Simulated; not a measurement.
# SH6, PBE: a self-consistent calculation at fixed positions

Program: an electronic-structure code (development build), plane waves with its own PAW datasets. The system is an isolated atom, molecule or cluster in a periodic box.

## Input

Lengths are in Å, energies in eV and positions fractional. Keys for the starting density, mixing and convergence are left out.

```yaml
crystal:
  lattice:
    - [13.539348, 0.0, 0.0]
    - [0.0, 13.539348, 0.0]
    - [0.0, 0.0, 13.539348]
  atoms:
    - { symbol: S, position: [0.5, 0.5, 0.5] }
    - { symbol: H, position: [0.593395992, 0.5, 0.5] }
    - { symbol: H, position: [0.5, 0.593395992, 0.5] }
    - { symbol: H, position: [0.406604008, 0.5, 0.5] }
    - { symbol: H, position: [0.5, 0.406604008, 0.5] }
    - { symbol: H, position: [0.5, 0.5, 0.593395992] }
    - { symbol: H, position: [0.5, 0.5, 0.406604008] }
kpoints:
  mp_grid: { grid: [1, 1, 1], shift: [0.0, 0.0, 0.0] }
magnetization:
  spin_polarized: false
scf:
  occupations: { method: fermi_dirac }
  lower_state_search: "off"
hamiltonian:
  pseudopotentials: { kind: paw }
  xc: pbe
basis:
  ecutwfc: 420
```

## Result

- Free energy: -991.4700 eV per cell, -141.6386 eV per atom (its zero depends on the PAW datasets)
- Energy extrapolated to zero smearing: -991.4700 eV per cell
- Valence electrons: 12
- k-points at the start of the run: 1
- Spin: not polarised

Electrons near each atom are the smooth valence density's integral over a sphere (radii in Å: S 1.32, H 0.66). The spheres may overlap, only waves up to 11 Å⁻¹ are summed, and the values aren't ionic charges.

| Atom | Electrons |
|---|---|
| S 1 | 7.62 |
| H 2 | 0.95 |
| H 3 | 0.95 |
| H 4 | 0.95 |
| H 5 | 0.95 |
| H 6 | 0.95 |
| H 7 | 0.95 |

Long-wave Fourier components of the smooth valence density, as its integral over the cell times exp(-iG·r), in electrons:

| h k l | d, Å | Re | Im |
|---|---|---|---|
| 0 0 1 | 13.539 | -11.3 | 0.00 |
| 0 1 0 | 13.539 | -11.3 | 0.00 |
| 1 0 0 | 13.539 | -11.3 | 0.00 |
| 0 1 1 | 9.574 | 10.6 | 0.00 |
| 0 1 -1 | 9.574 | 10.6 | 0.00 |
| 1 0 1 | 9.574 | 10.6 | 0.00 |
| 1 0 -1 | 9.574 | 10.6 | 0.00 |
| 1 1 0 | 9.574 | 10.6 | 0.00 |
| 1 -1 0 | 9.574 | 10.6 | 0.00 |
| 1 1 1 | 7.817 | -9.98 | 0.00 |
| 1 1 -1 | 7.817 | -9.98 | 0.00 |
| 1 -1 1 | 7.817 | -9.98 | 0.00 |
| 1 -1 -1 | 7.817 | -9.98 | 0.00 |
| 0 0 2 | 6.770 | 9.48 | 0.00 |

This state isn't known to be the ground state.
